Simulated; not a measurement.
# PdZr, PBE: a self-consistent calculation at fixed positions

Program: an electronic-structure code (development build), plane waves with its own PAW datasets. The system is an isolated atom, molecule or cluster in a periodic box.

## Input

Lengths are in Å, energies in eV and positions fractional. Keys for the starting density, mixing and convergence are left out.

```yaml
crystal:
  lattice:
    - [7.736516, 0.0, 0.0]
    - [0.0, 8.952834, 0.0]
    - [0.0, 0.0, 5.734395]
  atoms:
    - { symbol: Pd, position: [0.481129, 0.355477, 0.613753] }
    - { symbol: Zr, position: [0.219775, 0.116868, 0.57219] }
kpoints:
  mp_grid: { grid: [1, 1, 1], shift: [0.0, 0.0, 0.0] }
magnetization:
  spin_polarized: false
scf:
  occupations: { method: fermi_dirac }
  lower_state_search: "off"
hamiltonian:
  pseudopotentials: { kind: paw }
  xc: pbe
basis:
  ecutwfc: 420
```

## Result

- Free energy: -11149.4376 eV per cell, -5574.7188 eV per atom (its zero depends on the PAW datasets)
- Energy extrapolated to zero smearing: -11149.2536 eV per cell
- Valence electrons: 30
- k-points at the start of the run: 1
- Spin: not polarised

Electrons near each atom are the smooth valence density's integral over a sphere (radii in Å: Pd 1.40, Zr 1.40). The spheres may overlap, only waves up to 11 Å⁻¹ are summed, and the values aren't ionic charges.

| Atom | Electrons |
|---|---|
| Pd 1 | 16.94 |
| Zr 2 | 9.68 |

Long-wave Fourier components of the smooth valence density, as its integral over the cell times exp(-iG·r), in electrons:

| h k l | d, Å | Re | Im |
|---|---|---|---|
| 0 1 0 | 8.953 | -2.60 | -20.8 |
| 1 0 0 | 7.737 | -14.9 | -12.3 |
| 1 1 0 | 5.854 | 3.09 | 5.81 |
| 1 -1 0 | 5.854 | 18.7 | -17.0 |
| 0 0 1 | 5.734 | -20.2 | 14.4 |
| 0 1 1 | 4.829 | 11.7 | 10.9 |
| 0 1 -1 | 4.829 | -8.94 | 17.4 |
| 1 0 1 | 4.607 | 14.5 | -0.32 |
| 1 0 -1 | 4.607 | 5.03 | 17.6 |
| 0 2 0 | 4.476 | -2.98 | 5.95 |
| 1 1 1 | 4.096 | -6.90 | -0.48 |
| 1 1 -1 | 4.096 | 3.34 | -6.28 |
| 1 -1 1 | 4.096 | -4.41 | 20.9 |
| 1 -1 -1 | 4.096 | -21.6 | 2.53 |

This state isn't known to be the ground state.
